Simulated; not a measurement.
# Si2DyAl2, r2SCAN: a self-consistent calculation at fixed positions

Program: an electronic-structure code (development build), plane waves with its own PAW datasets. The cell is strained, with displaced atoms. It was generated, and needn't be a real material.

## Input

Lengths are in Å, energies in eV and positions fractional. Keys for the starting density, mixing and convergence are left out.

```yaml
crystal:
  lattice:
    - [4.203533, 0.001078, 0.005045]
    - [-2.100833, 3.650208, -0.006216]
    - [0.007919, -0.006694, 6.636894]
  atoms:
    - { symbol: Si, position: [0.343786, 0.643477, 0.251591] }
    - { symbol: Si, position: [0.626552, 0.271648, 0.727251] }
    - { symbol: Dy, position: [0.969331, 0.966063, 0.0119] }
    - { symbol: Al, position: [0.322602, 0.648266, 0.645344] }
    - { symbol: Al, position: [0.695211, 0.359445, 0.339685] }
kpoints:
  mp_grid: { grid: [5, 5, 3], shift: [0.0, 0.5, 0.5] }
magnetization:
  spin_polarized: false
scf:
  occupations: { method: fermi_dirac, width: 0.0405 }
  lower_state_search: standard
hamiltonian:
  pseudopotentials: { kind: paw }
  xc: r2scan
basis:
  ecutwfc: 500
```

## Result

- Free energy: -12973.9994 eV per cell, -2594.7999 eV per atom (its zero depends on the PAW datasets)
- Energy extrapolated to zero smearing: -12973.9565 eV per cell
- Valence electrons: 34
- k-points at the start of the run: 38
- Spin: not polarised

Electrons near each atom are the smooth valence density's integral over a sphere (radii in Å: Si 1.40, Dy 1.40, Al 1.40). The spheres may overlap, only waves up to 11 Å⁻¹ are summed, and the values aren't ionic charges.

| Atom | Electrons |
|---|---|
| Si 1 | 3.58 |
| Si 2 | 3.51 |
| Dy 3 | 17.88 |
| Al 4 | 2.15 |
| Al 5 | 2.19 |

Long-wave Fourier components of the smooth valence density, as its integral over the cell times exp(-iG·r), in electrons:

| h k l | d, Å | Re | Im |
|---|---|---|---|
| 0 0 1 | 6.637 | 14.8 | -1.49 |
| 0 1 0 | 3.651 | 11.4 | 2.67 |
| 1 0 0 | 3.644 | 11.0 | 2.58 |
| 1 -1 0 | 3.642 | 11.7 | 0.04 |
| 0 0 2 | 3.318 | 9.99 | -2.48 |
| 0 1 -1 | 3.201 | 11.5 | 3.17 |
| 1 -1 1 | 3.197 | 15.0 | -1.54 |
| 0 1 1 | 3.196 | 15.1 | 2.69 |
| 1 0 1 | 3.196 | 12.4 | 1.23 |
| 1 0 -1 | 3.193 | 14.2 | 3.64 |
| 1 -1 -1 | 3.189 | 12.2 | 1.19 |
| 0 1 -2 | 2.458 | 10.5 | 3.91 |
| 1 -1 2 | 2.457 | 11.1 | -1.82 |
| 1 0 2 | 2.455 | 11.4 | 0.65 |

This state isn't known to be the ground state.
